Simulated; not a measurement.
# Mg2S2Nb4Ru4, a composed functional: a self-consistent calculation at fixed positions

Program: an electronic-structure code (development build), plane waves with its own PAW datasets. The cell is a stack of two films. It was generated, and needn't be a real material.

## Input

Lengths are in Å, energies in eV and positions fractional. Keys for the starting density, mixing and convergence are left out.

```yaml
crystal:
  lattice:
    - [3.308855, 0.012179, -0.028535]
    - [0.017728, 4.905657, -0.014703]
    - [-0.108741, -0.038492, 13.276998]
  atoms:
    - { symbol: Mg, position: [0.007455, 0.209865, 0.081568] }
    - { symbol: Mg, position: [0.498398, 0.71189, 0.255386] }
    - { symbol: S, position: [0.990418, 0.701718, 0.085753] }
    - { symbol: S, position: [0.49152, 0.205894, 0.257925] }
    - { symbol: Nb, position: [0.652736, 0.849396, 0.458472] }
    - { symbol: Nb, position: [0.652109, 0.287047, 0.604977] }
    - { symbol: Nb, position: [0.665372, 0.730946, 0.755488] }
    - { symbol: Nb, position: [0.672293, 0.167663, 0.902524] }
    - { symbol: Ru, position: [0.161037, 0.350351, 0.455814] }
    - { symbol: Ru, position: [0.159233, 0.792902, 0.606433] }
    - { symbol: Ru, position: [0.160859, 0.230153, 0.754312] }
    - { symbol: Ru, position: [0.156594, 0.674646, 0.898033] }
kpoints:
  mp_grid: { grid: [5, 4, 2], shift: [0.5, 0.0, 0.0] }
magnetization:
  spin_polarized: false
scf:
  occupations: { method: gaussian, width: 0.2199 }
  lower_state_search: "off"
hamiltonian:
  pseudopotentials: { kind: paw }
  xc: { exchange: { rpw86: 0.5, pbe: 0.5 }, correlation: pbe }
basis:
  ecutwfc: 420
```

## Result

- Free energy: -47565.6190 eV per cell, -3963.8016 eV per atom (its zero depends on the PAW datasets)
- Energy extrapolated to zero smearing: -47565.4748 eV per cell
- Valence electrons: 148
- k-points at the start of the run: 22
- Spin: not polarised

Electrons near each atom are the smooth valence density's integral over a sphere (radii in Å: Mg 1.40, S 1.32, Nb 1.40, Ru 1.40). The spheres may overlap, only waves up to 11 Å⁻¹ are summed, and the values aren't ionic charges.

| Atom | Electrons |
|---|---|
| Mg 1 | 9.11 |
| Mg 2 | 9.01 |
| S 3 | 5.37 |
| S 4 | 5.30 |
| Nb 5 | 11.30 |
| Nb 6 | 11.53 |
| Nb 7 | 11.60 |
| Nb 8 | 11.37 |
| Ru 9 | 15.05 |
| Ru 10 | 15.38 |
| Ru 11 | 15.38 |
| Ru 12 | 15.19 |

Long-wave Fourier components of the smooth valence density, as its integral over the cell times exp(-iG·r), in electrons:

| h k l | d, Å | Re | Im |
|---|---|---|---|
| 0 0 1 | 13.275 | -12.7 | 31.1 |
| 0 0 2 | 6.638 | 3.37 | 2.99 |
| 0 1 0 | 4.905 | -1.36 | 0.28 |
| 0 1 -1 | 4.610 | 0.37 | -2.66 |
| 0 1 1 | 4.593 | 1.31 | 0.35 |
| 0 0 3 | 4.425 | -13.5 | 3.03 |
| 0 1 -2 | 3.956 | 1.46 | -0.06 |
| 0 1 2 | 3.934 | -2.54 | -8.30 |
| 0 0 4 | 3.319 | 1.09 | 4.86 |
| 1 0 0 | 3.308 | 6.75 | -10.5 |
| 0 1 -3 | 3.295 | 20.3 | 1.82 |
| 0 1 3 | 3.276 | -15.9 | 0.60 |
| 1 0 -1 | 3.223 | 4.52 | -5.87 |
| 1 0 1 | 3.198 | 13.2 | 11.7 |

This state isn't known to be the ground state.
